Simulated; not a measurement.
# Zn4Pb4Ba4KCd4P3, a composed functional: a self-consistent calculation at fixed positions

Program: an electronic-structure code (development build), plane waves with its own PAW datasets. The cell is a stack of two films. It was generated, and needn't be a real material.

## Input

Lengths are in Å, energies in eV and positions fractional. Keys for the starting density, mixing and convergence are left out.

```yaml
crystal:
  lattice:
    - [4.509406, 0.005808, 0.039927]
    - [-2.25973, -3.942537, -0.013513]
    - [0.288669, -0.053853, 32.448505]
  atoms:
    - { symbol: Zn, position: [0.168729, 0.985577, 0.206179] }
    - { symbol: Zn, position: [0.241782, 0.949861, 0.523999] }
    - { symbol: Zn, position: [0.94008, 0.292939, 0.042317] }
    - { symbol: Zn, position: [0.92863, 0.375167, 0.370036] }
    - { symbol: Pb, position: [0.242478, 0.984486, 0.036478] }
    - { symbol: Pb, position: [0.181066, 0.998352, 0.364444] }
    - { symbol: Pb, position: [0.907992, 0.339591, 0.195214] }
    - { symbol: Pb, position: [0.909914, 0.351656, 0.525029] }
    - { symbol: Ba, position: [0.529232, 0.67111, 0.28353] }
    - { symbol: Ba, position: [0.550961, 0.680585, 0.604257] }
    - { symbol: Ba, position: [0.587729, 0.675384, 0.123837] }
    - { symbol: Ba, position: [0.625188, 0.683604, 0.441527] }
    - { symbol: K, position: [0.37301, 0.42142, 0.880993] }
    - { symbol: Cd, position: [0.67847, 0.017997, 0.810576] }
    - { symbol: Cd, position: [0.042287, 0.736183, 0.955594] }
    - { symbol: Cd, position: [0.328743, 0.372406, 0.688319] }
    - { symbol: Cd, position: [0.967694, 0.690483, 0.751671] }
    - { symbol: P, position: [0.656654, 0.011639, 0.941562] }
    - { symbol: P, position: [0.040425, 0.663943, 0.813106] }
    - { symbol: P, position: [0.689982, 0.99105, 0.720605] }
kpoints:
  mp_grid: { grid: [5, 5, 1], shift: [0.5, 0.0, 0.5] }
magnetization:
  spin_polarized: false
scf:
  occupations: { method: fermi_dirac }
  lower_state_search: "off"
hamiltonian:
  pseudopotentials: { kind: paw }
  xc: { exchange: r2scan, correlation: pbesol }
basis:
  ecutwfc: 500
```

## Result

- Free energy: -121903.4563 eV per cell, -6095.1728 eV per atom (its zero depends on the PAW datasets)
- Energy extrapolated to zero smearing: -121903.3053 eV per cell
- Valence electrons: 248
- k-points at the start of the run: 13
- Spin: not polarised

Electrons near each atom are the smooth valence density's integral over a sphere (radii in Å: Zn 1.40, Pb 1.40, Ba 1.40, K 1.40, Cd 1.40, P 1.39). The spheres may overlap, only waves up to 11 Å⁻¹ are summed, and the values aren't ionic charges.

| Atom | Electrons |
|---|---|
| Zn 1 | 11.37 |
| Zn 2 | 11.40 |
| Zn 3 | 11.32 |
| Zn 4 | 11.41 |
| Pb 5 | 12.21 |
| Pb 6 | 12.32 |
| Pb 7 | 12.31 |
| Pb 8 | 12.30 |
| Ba 9 | 7.35 |
| Ba 10 | 7.37 |
| Ba 11 | 7.37 |
| Ba 12 | 7.38 |
| K 13 | 7.88 |
| Cd 14 | 18.76 |
| Cd 15 | 18.77 |
| Cd 16 | 18.74 |
| Cd 17 | 19.15 |
| P 18 | 4.38 |
| P 19 | 5.12 |
| P 20 | 4.48 |

Long-wave Fourier components of the smooth valence density, as its integral over the cell times exp(-iG·r), in electrons:

| h k l | d, Å | Re | Im |
|---|---|---|---|
| 0 0 1 | 32.444 | 9.46 | 19.4 |
| 0 0 2 | 16.222 | -10.4 | 6.59 |
| 0 0 3 | 10.815 | 2.08 | -20.2 |
| 0 0 4 | 8.111 | 31.7 | 1.99 |
| 0 0 5 | 6.489 | 20.3 | 31.0 |
| 0 0 6 | 5.407 | 18.2 | -43.3 |
| 0 0 7 | 4.635 | -38.4 | 18.5 |
| 0 0 8 | 4.056 | -21.4 | -4.57 |
| 0 1 0 | 3.940 | 5.07 | 7.77 |
| 1 -1 0 | 3.918 | -12.0 | -13.6 |
| 0 1 1 | 3.912 | -2.84 | 3.17 |
| 0 1 -1 | 3.909 | 24.8 | 17.6 |
| 1 0 0 | 3.909 | 37.6 | -10.1 |
| 1 -1 1 | 3.896 | -13.5 | -0.79 |

This state isn't known to be the ground state.
